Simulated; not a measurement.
# Al4NbZnTe8, a composed functional: a self-consistent calculation at fixed positions

Program: an electronic-structure code (development build), plane waves with its own PAW datasets. The cell is a crystal's, with a point defect. It was generated, and needn't be a real material.

## Input

Lengths are in Å, energies in eV and positions fractional. Keys for the starting density, mixing and convergence are left out.

```yaml
crystal:
  lattice:
    - [-2.898635, 2.859409, 5.879508]
    - [5.720651, 0.006678, -0.040895]
    - [2.91199, 8.537603, -5.853007]
  atoms:
    - { symbol: Al, position: [0.237265, 0.486977, 0.252901] }
    - { symbol: Al, position: [0.745784, 0.525596, 0.763842] }
    - { symbol: Nb, position: [0.998995, 0.972238, 0.994528], spin: 1.0 }
    - { symbol: Zn, position: [0.49469, 0.021277, 0.499235] }
    - { symbol: Al, position: [0.125289, 0.213592, 0.634743] }
    - { symbol: Al, position: [0.629871, 0.264588, 0.119298] }
    - { symbol: Te, position: [0.306085, 0.388523, 0.059817] }
    - { symbol: Te, position: [0.806336, 0.376367, 0.552917] }
    - { symbol: Te, position: [0.211635, 0.162692, 0.449791] }
    - { symbol: Te, position: [0.705419, 0.113105, 0.972597] }
    - { symbol: Te, position: [0.069419, 0.86407, 0.811722] }
    - { symbol: Te, position: [0.567868, 0.866507, 0.317032] }
    - { symbol: Te, position: [0.406039, 0.606206, 0.681548] }
    - { symbol: Te, position: [0.96706, 0.62395, 0.173832] }
kpoints:
  mp_grid: { grid: [3, 4, 2], shift: [0.5, 0.0, 0.5] }
magnetization:
  spin_polarized: true
scf:
  occupations: { method: fermi_dirac }
hamiltonian:
  pseudopotentials: { kind: paw }
  xc:
    exchange: { pbe: { weight: 1.0, kappa: 0.875, mu: 0.1707 } }
    correlation: lda
basis:
  ecutwfc: 420
```

## Result

- Free energy: -66037.1373 eV per cell, -4716.9384 eV per atom (its zero depends on the PAW datasets)
- Energy extrapolated to zero smearing: -66037.0437 eV per cell
- Valence electrons: 165
- k-points at the start of the run: 12
- Spin: collinear, with every site's spin moment under 0.01 μB

Electrons near each atom are the smooth valence density's integral over a sphere (radii in Å: Al 1.40, Nb 1.40, Zn 1.40, Te 1.40). The spheres may overlap, only waves up to 11 Å⁻¹ are summed, and the values aren't ionic charges.

| Atom | Electrons |
|---|---|
| Al 1 | 2.70 |
| Al 2 | 2.22 |
| Nb 3 | 12.00 |
| Zn 4 | 11.68 |
| Al 5 | 2.70 |
| Al 6 | 2.56 |
| Te 7 | 14.38 |
| Te 8 | 14.29 |
| Te 9 | 14.56 |
| Te 10 | 14.53 |
| Te 11 | 14.64 |
| Te 12 | 14.32 |
| Te 13 | 14.41 |
| Te 14 | 14.68 |

Long-wave Fourier components of the smooth valence density, as its integral over the cell times exp(-iG·r), in electrons:

| h k l | d, Å | Re | Im |
|---|---|---|---|
| 0 0 1 | 10.228 | 1.45 | -1.72 |
| 1 0 0 | 6.452 | 1.81 | -5.44 |
| 1 0 -1 | 5.852 | 21.7 | -0.39 |
| 1 -1 -1 | 5.168 | 10.1 | -5.27 |
| 1 0 1 | 5.133 | 26.5 | 7.57 |
| 0 0 2 | 5.114 | 25.8 | -8.64 |
| 0 1 0 | 5.111 | 12.5 | -3.09 |
| 1 -1 0 | 5.006 | -2.05 | 1.85 |
| 0 1 1 | 4.988 | -0.14 | 6.30 |
| 1 0 -2 | 4.323 | -0.95 | 6.58 |
| 1 -1 -2 | 4.300 | -1.49 | -6.56 |
| 0 1 -1 | 4.245 | 2.96 | 6.50 |
| 0 1 2 | 4.042 | 16.1 | -5.38 |
| 1 -1 1 | 4.032 | 18.9 | 5.48 |

This state isn't known to be the ground state.
